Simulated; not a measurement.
# PbMo3, a composed functional: a self-consistent calculation at fixed positions

Program: an electronic-structure code (development build), plane waves with its own PAW datasets. The cell is a known structure type with other elements put in, at an estimated volume. It was generated, and needn't be a real material.

## Input

Lengths are in Å, energies in eV and positions fractional. Keys for the starting density, mixing and convergence are left out.

```yaml
crystal:
  lattice:
    - [4.217653, 0.0, 0.0]
    - [0.0, 4.217653, 0.0]
    - [0.0, 0.0, 4.217653]
  atoms:
    - { symbol: Pb, position: [0.0, 0.0, 0.0] }
    - { symbol: Mo, position: [0.0, 0.5, 0.5] }
    - { symbol: Mo, position: [0.5, 0.0, 0.5] }
    - { symbol: Mo, position: [0.5, 0.5, 0.0] }
kpoints:
  mp_grid: { grid: [3, 3, 3], shift: [0, 0, 0] }
magnetization:
  spin_polarized: false
scf:
  occupations: { method: fermi_dirac }
hamiltonian:
  pseudopotentials: { kind: paw }
  xc: { exchange: pbe, correlation: pbe, exx: { coeff: 0.255 } }
basis:
  ecutwfc: 420
```

## Result

The hybrid ran on the mesh above. Its free energy and density were then corrected to a 4×4×4 mesh, by adding the change that a PBE run showed between the two meshes.

- Free energy: -26776.5379 eV per cell, -6694.1345 eV per atom (its zero depends on the PAW datasets)
- Valence electrons: 56
- k-points at the start of the run: 4
- Spin: not polarised

Electrons near each atom are the smooth valence density's integral over a sphere (radii in Å: Pb 1.40, Mo 1.40). The spheres may overlap, only waves up to 11 Å⁻¹ are summed, and the values aren't ionic charges.

| Atom | Electrons |
|---|---|
| Pb 1 | 12.32 |
| Mo 2 | 12.46 |
| Mo 3 | 12.46 |
| Mo 4 | 12.46 |

Long-wave Fourier components of the smooth valence density, as its integral over the cell times exp(-iG·r), in electrons:

| h k l | d, Å | Re | Im |
|---|---|---|---|
| 0 0 1 | 4.218 | -0.27 | 0.00 |
| 0 1 0 | 4.218 | -0.27 | 0.00 |
| 1 0 0 | 4.218 | -0.27 | 0.00 |
| 0 1 1 | 2.982 | -0.11 | 0.00 |
| 0 1 -1 | 2.982 | -0.11 | 0.00 |
| 1 0 1 | 2.982 | -0.11 | 0.00 |
| 1 0 -1 | 2.982 | -0.11 | 0.00 |
| 1 1 0 | 2.982 | -0.11 | 0.00 |
| 1 -1 0 | 2.982 | -0.11 | 0.00 |
| 1 1 1 | 2.435 | 23.5 | 0.00 |
| 1 1 -1 | 2.435 | 23.5 | 0.00 |
| 1 -1 1 | 2.435 | 23.5 | 0.00 |
| 1 -1 -1 | 2.435 | 23.5 | 0.00 |
| 0 0 2 | 2.109 | 18.7 | 0.00 |

This state isn't known to be the ground state.
